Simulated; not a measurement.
# Ni2S2Tl, PBE with spin-orbit coupling: a self-consistent calculation at fixed positions

Program: an electronic-structure code (development build), plane waves with its own PAW datasets. The cell is strained, with displaced atoms. It was generated, and needn't be a real material.

## Input

Lengths are in Å, energies in eV and positions fractional. Keys for the starting density, mixing and convergence are left out.

```yaml
crystal:
  lattice:
    - [-0.022137, 3.684472, -0.053331]
    - [3.720469, -0.022137, 0.054773]
    - [1.756939, 1.920966, -6.222985]
  atoms:
    - { symbol: Ni, position: [0.772989, 0.230019, 0.491261] }
    - { symbol: Ni, position: [0.256526, 0.722929, 0.555445] }
    - { symbol: S, position: [0.399724, 0.439798, 0.245535] }
    - { symbol: S, position: [0.622024, 0.669939, 0.716273] }
    - { symbol: Tl, position: [0.989618, 0.000264, 0.026943] }
kpoints:
  mp_grid: { grid: [5, 5, 3], shift: [0.0, 0.5, 0.5] }
magnetization:
  noncollinear: true
  spin_orbit: true
scf:
  occupations: { method: fermi_dirac }
hamiltonian:
  pseudopotentials: { kind: paw_fr }
  xc: pbe
basis:
  ecutwfc: 420
```

## Result

- Free energy: -24964.6122 eV per cell, -4992.9224 eV per atom (its zero depends on the PAW datasets)
- Energy extrapolated to zero smearing: -24964.5226 eV per cell
- Valence electrons: 61
- k-points at the start of the run: 38
- Spin: spinor wavefunctions, with every site's spin moment under 0.01 μB

Electrons near each atom are the smooth valence density's integral over a sphere (radii in Å: Ni 1.38, S 1.32, Tl 1.40). The spheres may overlap, only waves up to 11 Å⁻¹ are summed, and the values aren't ionic charges.

| Atom | Electrons |
|---|---|
| Ni 1 | 17.75 |
| Ni 2 | 18.09 |
| S 3 | 5.31 |
| S 4 | 5.77 |
| Tl 5 | 11.24 |

Long-wave Fourier components of the smooth valence density, as its integral over the cell times exp(-iG·r), in electrons:

| h k l | d, Å | Re | Im |
|---|---|---|---|
| 0 0 1 | 6.220 | -22.5 | 2.83 |
| 0 1 0 | 3.592 | 2.81 | 1.55 |
| 1 0 1 | 3.559 | 8.55 | -2.04 |
| 0 1 1 | 3.535 | -1.05 | -0.51 |
| 1 0 0 | 3.504 | 4.46 | 0.68 |
| 0 0 2 | 3.110 | 25.8 | -11.1 |
| 0 1 -1 | 2.810 | 14.9 | 1.28 |
| 1 0 2 | 2.794 | 1.60 | 2.41 |
| 0 1 2 | 2.729 | 19.1 | -3.87 |
| 1 0 -1 | 2.715 | 2.51 | 0.49 |
| 1 -1 0 | 2.632 | -14.9 | 7.57 |
| 1 1 1 | 2.602 | -15.5 | 0.59 |
| 1 -1 1 | 2.461 | 27.2 | -9.81 |
| 1 1 0 | 2.401 | 29.5 | 1.42 |

This state isn't known to be the ground state.
